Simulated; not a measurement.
# Hf, a composed functional: a self-consistent calculation at fixed positions

Program: an electronic-structure code (development build), plane waves with its own PAW datasets. The cell is a known structure type with other elements put in, then strained and with its atoms displaced. It was generated, and needn't be a real material.

## Input

Lengths are in Å, energies in eV and positions fractional. Keys for the starting density, mixing and convergence are left out.

```yaml
crystal:
  lattice:
    - [0.005475, 2.372507, 2.369149]
    - [2.365119, 0.002124, 2.3725]
    - [2.364347, 2.375085, 0.002896]
  atoms:
    - { symbol: Hf, position: [0.031671, 0.011285, 0.987385] }
kpoints:
  mp_grid: { grid: [7, 7, 7], shift: [0.5, 0.0, 0.5] }
magnetization:
  spin_polarized: false
scf:
  occupations: { method: fermi_dirac }
  lower_state_search: "off"
hamiltonian:
  pseudopotentials: { kind: paw }
  xc: { exchange: { slater: 0.25, rpbe: 0.75 }, correlation: lda }
basis:
  ecutwfc: 420
```

## Result

- Free energy: -15732.2411 eV per cell, -15732.2411 eV per atom (its zero depends on the PAW datasets)
- Energy extrapolated to zero smearing: -15732.2125 eV per cell
- Valence electrons: 26
- k-points at the start of the run: 172
- Spin: not polarised

Electrons near each atom are the smooth valence density's integral over a sphere (radii in Å: Hf 1.40). The spheres may overlap, only waves up to 11 Å⁻¹ are summed, and the values aren't ionic charges.

| Atom | Electrons |
|---|---|
| Hf 1 | 23.79 |

Long-wave Fourier components of the smooth valence density, as its integral over the cell times exp(-iG·r), in electrons:

| h k l | d, Å | Re | Im |
|---|---|---|---|
| 1 1 1 | 2.738 | 15.9 | -3.08 |
| 0 1 0 | 2.735 | 16.2 | -1.15 |
| 0 0 1 | 2.734 | 16.2 | 1.28 |
| 1 0 0 | 2.730 | 15.9 | -3.20 |
| 1 0 1 | 2.373 | 14.3 | -1.73 |
| 1 1 0 | 2.369 | 13.9 | -3.85 |
| 0 1 1 | 2.362 | 14.4 | 0.12 |
| 0 1 -1 | 1.677 | 9.53 | -1.44 |
| 2 1 1 | 1.676 | 8.91 | -3.66 |
| 1 1 2 | 1.676 | 9.56 | -1.07 |
| 1 2 1 | 1.675 | 9.29 | -2.49 |
| 1 -1 0 | 1.672 | 9.51 | -1.23 |
| 1 0 -1 | 1.671 | 9.20 | -2.63 |
| 2 1 2 | 1.431 | 6.75 | -2.17 |

This state isn't known to be the ground state.
